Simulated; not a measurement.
# Rh2, a composed functional: a self-consistent calculation at fixed positions

Program: an electronic-structure code (development build), plane waves with its own PAW datasets. The system is an isolated atom, molecule or cluster in a periodic box.

## Input

Lengths are in Å, energies in eV and positions fractional. Keys for the starting density, mixing and convergence are left out.

```yaml
crystal:
  lattice:
    - [9.595748, 0.0, 0.0]
    - [0.0, 12.062984, 0.0]
    - [0.0, 0.0, 10.45917]
  atoms:
    - { symbol: Rh, position: [0.317414, 0.508621, 0.091328] }
    - { symbol: Rh, position: [0.361201, 0.802318, 0.124833] }
kpoints:
  mp_grid: { grid: [1, 1, 1], shift: [0.0, 0.0, 0.0] }
magnetization:
  spin_polarized: false
scf:
  occupations: { method: gaussian, width: 0.0319 }
  lower_state_search: "off"
hamiltonian:
  pseudopotentials: { kind: paw }
  xc: { exchange: { slater: 0.61, pbe: 0.39 }, correlation: pbe }
basis:
  ecutwfc: 420
```

## Result

- Free energy: -12577.4602 eV per cell, -6288.7301 eV per atom (its zero depends on the PAW datasets)
- Energy extrapolated to zero smearing: -12577.4299 eV per cell
- Valence electrons: 34
- k-points at the start of the run: 1
- Spin: not polarised

Electrons near each atom are the smooth valence density's integral over a sphere (radii in Å: Rh 1.40). The spheres may overlap, only waves up to 11 Å⁻¹ are summed, and the values aren't ionic charges.

| Atom | Electrons |
|---|---|
| Rh 1 | 15.73 |
| Rh 2 | 15.73 |

Long-wave Fourier components of the smooth valence density, as its integral over the cell times exp(-iG·r), in electrons:

| h k l | d, Å | Re | Im |
|---|---|---|---|
| 0 1 0 | 12.063 | -11.2 | 16.5 |
| 0 0 1 | 10.459 | 25.2 | -20.4 |
| 1 0 0 | 9.596 | -17.0 | -27.1 |
| 0 1 1 | 7.902 | 1.40 | 16.4 |
| 0 1 -1 | 7.902 | -20.7 | 6.35 |
| 1 1 0 | 7.510 | 15.4 | 0.51 |
| 1 -1 0 | 7.510 | -8.97 | 20.3 |
| 1 0 1 | 7.071 | -28.5 | -9.78 |
| 1 0 -1 | 7.071 | 3.65 | -30.8 |
| 1 1 1 | 6.100 | 9.56 | -7.21 |
| 1 1 -1 | 6.100 | 13.2 | 11.4 |
| 1 -1 1 | 6.100 | 6.11 | 22.7 |
| 1 -1 -1 | 6.100 | -16.9 | 8.71 |
| 0 2 0 | 6.032 | 2.96 | 7.34 |

This state isn't known to be the ground state.
